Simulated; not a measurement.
# TlCl, PBE: a self-consistent calculation at fixed positions

Program: an electronic-structure code (development build), plane waves with its own PAW datasets. The cell matches entry 1011364 of the Crystallography Open Database, at 1.024 times its volume per atom.

## Input

Lengths are in Å, energies in eV and positions fractional. Keys for the starting density, mixing and convergence are left out.

```yaml
crystal:
  lattice:
    - [3.860878, 0.0, 0.0]
    - [0.0, 3.860878, 0.0]
    - [0.0, 0.0, 3.860878]
  atoms:
    - { symbol: Tl, position: [0.0, 0.0, 0.0] }
    - { symbol: Cl, position: [0.5, 0.5, 0.5] }
kpoints:
  mp_grid: { grid: [5, 5, 5], shift: [0.0, 0.0, 0.0] }
magnetization:
  spin_polarized: false
scf:
  occupations: { method: fermi_dirac }
  lower_state_search: "off"
hamiltonian:
  pseudopotentials: { kind: paw }
  xc: pbe
basis:
  ecutwfc: 420
```

## Result

- Free energy: -12525.6063 eV per cell, -6262.8032 eV per atom (its zero depends on the PAW datasets)
- Energy extrapolated to zero smearing: -12525.6063 eV per cell
- Valence electrons: 20
- k-points at the start of the run: 10
- Spin: not polarised

Electrons near each atom are the smooth valence density's integral over a sphere (radii in Å: Tl 1.40, Cl 1.28). The spheres may overlap, only waves up to 11 Å⁻¹ are summed, and the values aren't ionic charges.

| Atom | Electrons |
|---|---|
| Tl 1 | 11.11 |
| Cl 2 | 6.16 |

Long-wave Fourier components of the smooth valence density, as its integral over the cell times exp(-iG·r), in electrons:

| h k l | d, Å | Re | Im |
|---|---|---|---|
| 0 0 1 | 3.861 | 3.88 | 0.00 |
| 0 1 0 | 3.861 | 3.88 | 0.00 |
| 1 0 0 | 3.861 | 3.88 | 0.00 |
| 0 1 1 | 2.730 | 9.26 | 0.00 |
| 0 1 -1 | 2.730 | 9.26 | 0.00 |
| 1 0 1 | 2.730 | 9.26 | 0.00 |
| 1 0 -1 | 2.730 | 9.26 | 0.00 |
| 1 1 0 | 2.730 | 9.26 | 0.00 |
| 1 -1 0 | 2.730 | 9.26 | 0.00 |
| 1 1 1 | 2.229 | 2.80 | 0.00 |
| 1 1 -1 | 2.229 | 2.80 | 0.00 |
| 1 -1 1 | 2.229 | 2.80 | 0.00 |
| 1 -1 -1 | 2.229 | 2.80 | 0.00 |
| 0 0 2 | 1.930 | 4.77 | 0.00 |

This state isn't known to be the ground state.
